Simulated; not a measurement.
# Rb2F6Sb, PBE: a self-consistent calculation at fixed positions

Program: an electronic-structure code (development build), plane waves with its own PAW datasets. The cell is a known structure type with other elements put in, at an estimated volume. It was generated, and needn't be a real material.

## Input

Lengths are in Å, energies in eV and positions fractional. Keys for the starting density, mixing and convergence are left out.

```yaml
crystal:
  lattice:
    - [5.862227, 0.0, 0.0]
    - [-2.931113, 5.076839, 0.0]
    - [0.0, 0.0, 4.824754]
  atoms:
    - { symbol: Rb, position: [0.3333, 0.6667, 0.695] }
    - { symbol: Rb, position: [0.6667, 0.3333, 0.305] }
    - { symbol: F, position: [0.144, 0.856, 0.213] }
    - { symbol: F, position: [0.144, 0.288, 0.213] }
    - { symbol: F, position: [0.712, 0.856, 0.213] }
    - { symbol: F, position: [0.856, 0.144, 0.787] }
    - { symbol: F, position: [0.288, 0.144, 0.787] }
    - { symbol: F, position: [0.856, 0.712, 0.787] }
    - { symbol: Sb, position: [0.0, 0.0, 0.0] }
kpoints:
  mp_grid: { grid: [4, 4, 4], shift: [0.0, 0.0, 0.5] }
magnetization:
  spin_polarized: false
scf:
  occupations: { method: fermi_dirac, width: 0.0677 }
  lower_state_search: "off"
hamiltonian:
  pseudopotentials: { kind: paw }
  xc: pbe
basis:
  ecutwfc: 420
```

## Result

- Free energy: -17870.1315 eV per cell, -1985.5702 eV per atom (its zero depends on the PAW datasets)
- Energy extrapolated to zero smearing: -17870.1104 eV per cell
- Valence electrons: 75
- k-points at the start of the run: 20
- Spin: not polarised

Electrons near each atom are the smooth valence density's integral over a sphere (radii in Å: Rb 1.40, F 0.96, Sb 1.40). The spheres may overlap, only waves up to 11 Å⁻¹ are summed, and the values aren't ionic charges.

| Atom | Electrons |
|---|---|
| Rb 1 | 7.47 |
| Rb 2 | 7.47 |
| F 3 | 6.85 |
| F 4 | 6.85 |
| F 5 | 6.85 |
| F 6 | 6.85 |
| F 7 | 6.85 |
| F 8 | 6.85 |
| Sb 9 | 16.04 |

Long-wave Fourier components of the smooth valence density, as its integral over the cell times exp(-iG·r), in electrons:

| h k l | d, Å | Re | Im |
|---|---|---|---|
| 1 0 0 | 5.077 | 18.2 | 0.00 |
| 0 1 0 | 5.077 | 18.2 | 0.00 |
| 1 -1 0 | 5.077 | 18.2 | 0.00 |
| 0 0 1 | 4.825 | 16.1 | 0.00 |
| 1 0 1 | 3.497 | 15.3 | 0.00 |
| 1 0 -1 | 3.497 | 12.9 | 0.00 |
| 0 1 1 | 3.497 | 12.9 | 0.00 |
| 0 1 -1 | 3.497 | 15.3 | 0.00 |
| 1 -1 1 | 3.497 | 12.9 | 0.00 |
| 1 -1 -1 | 3.497 | 15.2 | 0.00 |
| 1 1 0 | 2.931 | 7.78 | 0.00 |
| 2 -1 0 | 2.931 | 7.78 | 0.00 |
| 1 -2 0 | 2.931 | 7.78 | 0.00 |
| 2 0 0 | 2.538 | -9.11 | 0.00 |

This state isn't known to be the ground state.
